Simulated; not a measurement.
# Rh2Ge2, r2SCAN: a self-consistent calculation at fixed positions

Program: an electronic-structure code (development build), plane waves with its own PAW datasets. The cell is a crystal's, with a point defect. It was generated, and needn't be a real material.

## Input

Lengths are in Å, energies in eV and positions fractional. Keys for the starting density, mixing and convergence are left out.

```yaml
crystal:
  lattice:
    - [-0.015723, 4.286843, -0.043362]
    - [4.28286, -0.015723, -0.02547]
    - [2.165346, 2.18966, -5.356838]
  atoms:
    - { symbol: Rh, position: [0.757378, 0.24364, 0.489485] }
    - { symbol: Rh, position: [0.272292, 0.731395, 0.508735] }
    - { symbol: Ge, position: [0.354347, 0.329139, 0.266076] }
    - { symbol: Ge, position: [0.624011, 0.632707, 0.738407] }
kpoints:
  mp_grid: { grid: [5, 5, 4], shift: [0.5, 0.5, 0.0] }
magnetization:
  spin_polarized: false
scf:
  occupations: { method: gaussian, width: 0.1225 }
  lower_state_search: "off"
hamiltonian:
  pseudopotentials: { kind: paw }
  xc: r2scan
basis:
  ecutwfc: 500
```

## Result

- Free energy: -21436.6728 eV per cell, -5359.1682 eV per atom (its zero depends on the PAW datasets)
- Energy extrapolated to zero smearing: -21436.6685 eV per cell
- Valence electrons: 62
- k-points at the start of the run: 51
- Spin: not polarised

Electrons near each atom are the smooth valence density's integral over a sphere (radii in Å: Rh 1.40, Ge 1.40). The spheres may overlap, only waves up to 11 Å⁻¹ are summed, and the values aren't ionic charges.

| Atom | Electrons |
|---|---|
| Rh 1 | 16.26 |
| Rh 2 | 16.27 |
| Ge 3 | 13.06 |
| Ge 4 | 13.03 |

Long-wave Fourier components of the smooth valence density, as its integral over the cell times exp(-iG·r), in electrons:

| h k l | d, Å | Re | Im |
|---|---|---|---|
| 0 0 1 | 5.321 | -31.1 | -0.13 |
| 1 0 1 | 4.004 | -12.4 | -1.05 |
| 0 1 1 | 3.990 | -17.3 | -1.82 |
| 0 1 0 | 3.957 | -13.6 | -1.59 |
| 1 0 0 | 3.948 | -15.7 | -0.86 |
| 1 -1 0 | 3.041 | -1.97 | 2.72 |
| 1 1 1 | 3.018 | -2.61 | 3.55 |
| 1 0 2 | 2.761 | 11.1 | 0.85 |
| 0 1 2 | 2.748 | 14.7 | 1.35 |
| 0 1 -1 | 2.716 | 17.5 | 2.23 |
| 1 0 -1 | 2.706 | 14.3 | 1.22 |
| 0 0 2 | 2.661 | 1.39 | 0.71 |
| 1 1 2 | 2.651 | 19.9 | 0.06 |
| 1 -1 1 | 2.647 | 15.2 | -2.91 |

This state isn't known to be the ground state.
